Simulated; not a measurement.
# PCuHf, PBE: a self-consistent calculation at fixed positions

Program: an electronic-structure code (development build), plane waves with its own PAW datasets. The cell is strained, with displaced atoms. It was generated, and needn't be a real material.

## Input

Lengths are in Å, energies in eV and positions fractional. Keys for the starting density, mixing and convergence are left out.

```yaml
crystal:
  lattice:
    - [1.938788, 3.264009, -0.194864]
    - [-1.838435, 3.20607, -0.063713]
    - [-0.212659, -0.242069, 6.14888]
  atoms:
    - { symbol: P, position: [0.346968, 0.327454, 0.22287] }
    - { symbol: Cu, position: [0.329522, 0.35476, 0.627847] }
    - { symbol: Hf, position: [0.009201, 0.007615, 0.007567] }
kpoints:
  mp_grid: { grid: [6, 6, 3], shift: [0.0, 0.0, 0.5] }
magnetization:
  spin_polarized: false
scf:
  occupations: { method: cold, width: 0.0155 }
  lower_state_search: "off"
hamiltonian:
  pseudopotentials: { kind: paw }
  xc: pbe
basis:
  ecutwfc: 420
```

## Result

- Free energy: -23101.8774 eV per cell, -7700.6258 eV per atom (its zero depends on the PAW datasets)
- Energy extrapolated to zero smearing: -23101.8774 eV per cell
- Valence electrons: 50
- k-points at the start of the run: 56
- Spin: not polarised

Electrons near each atom are the smooth valence density's integral over a sphere (radii in Å: P 1.39, Cu 1.40, Hf 1.40). The spheres may overlap, only waves up to 11 Å⁻¹ are summed, and the values aren't ionic charges.

| Atom | Electrons |
|---|---|
| P 1 | 4.72 |
| Cu 2 | 18.15 |
| Hf 3 | 23.89 |

Long-wave Fourier components of the smooth valence density, as its integral over the cell times exp(-iG·r), in electrons:

| h k l | d, Å | Re | Im |
|---|---|---|---|
| 0 0 1 | 6.124 | 11.5 | 7.68 |
| 1 0 0 | 3.293 | 9.76 | -16.2 |
| 1 1 0 | 3.227 | 11.0 | 13.7 |
| 0 1 0 | 3.217 | 7.87 | -14.6 |
| 0 0 2 | 3.062 | 15.1 | -17.1 |
| 1 0 -1 | 3.028 | 14.4 | 12.4 |
| 1 1 -1 | 2.951 | 29.0 | -6.41 |
| 0 1 1 | 2.871 | 29.3 | 0.31 |
| 0 1 -1 | 2.826 | 15.7 | 13.0 |
| 1 0 1 | 2.788 | 28.5 | 2.42 |
| 1 1 1 | 2.767 | 11.9 | -14.5 |
| 1 0 -2 | 2.362 | 26.7 | -4.71 |
| 1 1 -2 | 2.312 | 2.90 | -6.39 |
| 0 1 2 | 2.239 | 4.18 | 6.57 |

This state isn't known to be the ground state.
